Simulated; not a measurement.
# Pt2Cu2As2Se4, PBE: a self-consistent calculation at fixed positions

Program: an electronic-structure code (development build), plane waves with its own PAW datasets. The cell is a known structure type with other elements put in, then strained and with its atoms displaced. It was generated, and needn't be a real material.

## Input

Lengths are in Å, energies in eV and positions fractional. Keys for the starting density, mixing and convergence are left out.

```yaml
crystal:
  lattice:
    - [3.884104, -0.005947, 0.040724]
    - [1.95462, -8.105525, -0.079484]
    - [-0.06345, -0.073608, -6.096846]
  atoms:
    - { symbol: Pt, position: [0.237467, 0.634455, 0.751399] }
    - { symbol: Pt, position: [0.876445, 0.36126, 0.252145] }
    - { symbol: Cu, position: [0.500803, 0.091728, 0.750914] }
    - { symbol: Cu, position: [0.599172, 0.904375, 0.248048] }
    - { symbol: As, position: [0.278368, 0.543908, 0.134518] }
    - { symbol: As, position: [0.818563, 0.461073, 0.637873] }
    - { symbol: Se, position: [0.45721, 0.168011, 0.355229] }
    - { symbol: Se, position: [0.638975, 0.8311, 0.847767] }
    - { symbol: Se, position: [0.169763, 0.766257, 0.355645] }
    - { symbol: Se, position: [0.930129, 0.227457, 0.84742] }
kpoints:
  mp_grid: { grid: [5, 3, 3], shift: [0.5, 0.0, 0.5] }
magnetization:
  spin_polarized: false
scf:
  occupations: { method: fermi_dirac }
  lower_state_search: "off"
hamiltonian:
  pseudopotentials: { kind: paw }
  xc: pbe
basis:
  ecutwfc: 420
```

## Result

- Free energy: -69887.5813 eV per cell, -6988.7581 eV per atom (its zero depends on the PAW datasets)
- Energy extrapolated to zero smearing: -69887.5458 eV per cell
- Valence electrons: 168
- k-points at the start of the run: 23
- Spin: not polarised

Electrons near each atom are the smooth valence density's integral over a sphere (radii in Å: Pt 1.40, Cu 1.40, As 1.40, Se 1.40). The spheres may overlap, only waves up to 11 Å⁻¹ are summed, and the values aren't ionic charges.

| Atom | Electrons |
|---|---|
| Pt 1 | 17.15 |
| Pt 2 | 17.10 |
| Cu 3 | 18.96 |
| Cu 4 | 18.83 |
| As 5 | 14.32 |
| As 6 | 14.33 |
| Se 7 | 15.20 |
| Se 8 | 15.24 |
| Se 9 | 15.29 |
| Se 10 | 15.28 |

Long-wave Fourier components of the smooth valence density, as its integral over the cell times exp(-iG·r), in electrons:

| h k l | d, Å | Re | Im |
|---|---|---|---|
| 0 1 0 | 8.101 | -0.17 | 0.60 |
| 0 0 1 | 6.095 | -0.68 | 1.01 |
| 0 1 1 | 4.928 | 4.26 | 2.94 |
| 0 1 -1 | 4.814 | -4.08 | 2.32 |
| 0 2 0 | 4.050 | -8.83 | -1.47 |
| 1 1 0 | 3.779 | -19.2 | 5.54 |
| 1 0 0 | 3.773 | -18.7 | 5.36 |
| 0 2 1 | 3.412 | 33.3 | 2.62 |
| 0 2 -1 | 3.336 | -31.3 | 0.05 |
| 1 0 -1 | 3.246 | 8.53 | 1.36 |
| 1 1 -1 | 3.233 | -6.68 | 0.06 |
| 1 1 1 | 3.191 | 6.17 | -2.41 |
| 1 0 1 | 3.172 | -7.22 | 3.97 |
| 1 2 0 | 3.158 | -58.7 | 18.6 |

This state isn't known to be the ground state.
